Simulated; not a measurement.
# Ag2La2In4, PBE: a self-consistent calculation at fixed positions

Program: an electronic-structure code (development build), plane waves with its own PAW datasets. The cell is a known structure type with other elements put in, at an estimated volume. It was generated, and needn't be a real material.

## Input

Lengths are in Å, energies in eV and positions fractional. Keys for the starting density, mixing and convergence are left out.

```yaml
crystal:
  lattice:
    - [4.327868, 0.0, 0.0]
    - [0.0, 4.327868, 0.0]
    - [0.0, 0.0, 10.709958]
  atoms:
    - { symbol: Ag, position: [0.75, 0.25, 0.0] }
    - { symbol: Ag, position: [0.25, 0.75, 0.0] }
    - { symbol: La, position: [0.25, 0.25, 0.7651] }
    - { symbol: La, position: [0.75, 0.75, 0.2349] }
    - { symbol: In, position: [0.25, 0.25, 0.322] }
    - { symbol: In, position: [0.75, 0.75, 0.678] }
    - { symbol: In, position: [0.75, 0.25, 0.5] }
    - { symbol: In, position: [0.25, 0.75, 0.5] }
kpoints:
  mp_grid: { grid: [4, 4, 2], shift: [0.5, 0.5, 0.5] }
magnetization:
  spin_polarized: false
scf:
  occupations: { method: cold, width: 0.03 }
  lower_state_search: "off"
hamiltonian:
  pseudopotentials: { kind: paw }
  xc: pbe
basis:
  ecutwfc: 420
```

## Result

- Free energy: -50073.6932 eV per cell, -6259.2116 eV per atom (its zero depends on the PAW datasets)
- Energy extrapolated to zero smearing: -50073.6907 eV per cell
- Valence electrons: 112
- k-points at the start of the run: 3
- Spin: not polarised

Electrons near each atom are the smooth valence density's integral over a sphere (radii in Å: Ag 1.40, La 1.40, In 1.40). The spheres may overlap, only waves up to 11 Å⁻¹ are summed, and the values aren't ionic charges.

| Atom | Electrons |
|---|---|
| Ag 1 | 17.99 |
| Ag 2 | 17.99 |
| La 3 | 8.24 |
| La 4 | 8.24 |
| In 5 | 11.68 |
| In 6 | 11.68 |
| In 7 | 11.64 |
| In 8 | 11.64 |

Long-wave Fourier components of the smooth valence density, as its integral over the cell times exp(-iG·r), in electrons:

| h k l | d, Å | Re | Im |
|---|---|---|---|
| 0 0 1 | 10.710 | 3.11 | 0.00 |
| 0 0 2 | 5.355 | 26.1 | 0.00 |
| 0 1 1 | 4.013 | -5.07 | 0.00 |
| 0 1 -1 | 4.013 | 5.07 | 0.00 |
| 1 0 1 | 4.013 | -5.07 | 0.00 |
| 1 0 -1 | 4.013 | 5.07 | 0.00 |
| 0 0 3 | 3.570 | 25.2 | 0.00 |
| 0 1 2 | 3.366 | 14.7 | 0.00 |
| 0 1 -2 | 3.366 | -14.7 | 0.00 |
| 1 0 2 | 3.366 | 14.7 | 0.00 |
| 1 0 -2 | 3.366 | -14.7 | 0.00 |
| 1 1 0 | 3.060 | 17.5 | 0.00 |
| 1 -1 0 | 3.060 | -17.5 | 0.00 |
| 1 1 1 | 2.942 | 15.7 | 0.00 |

This state isn't known to be the ground state.
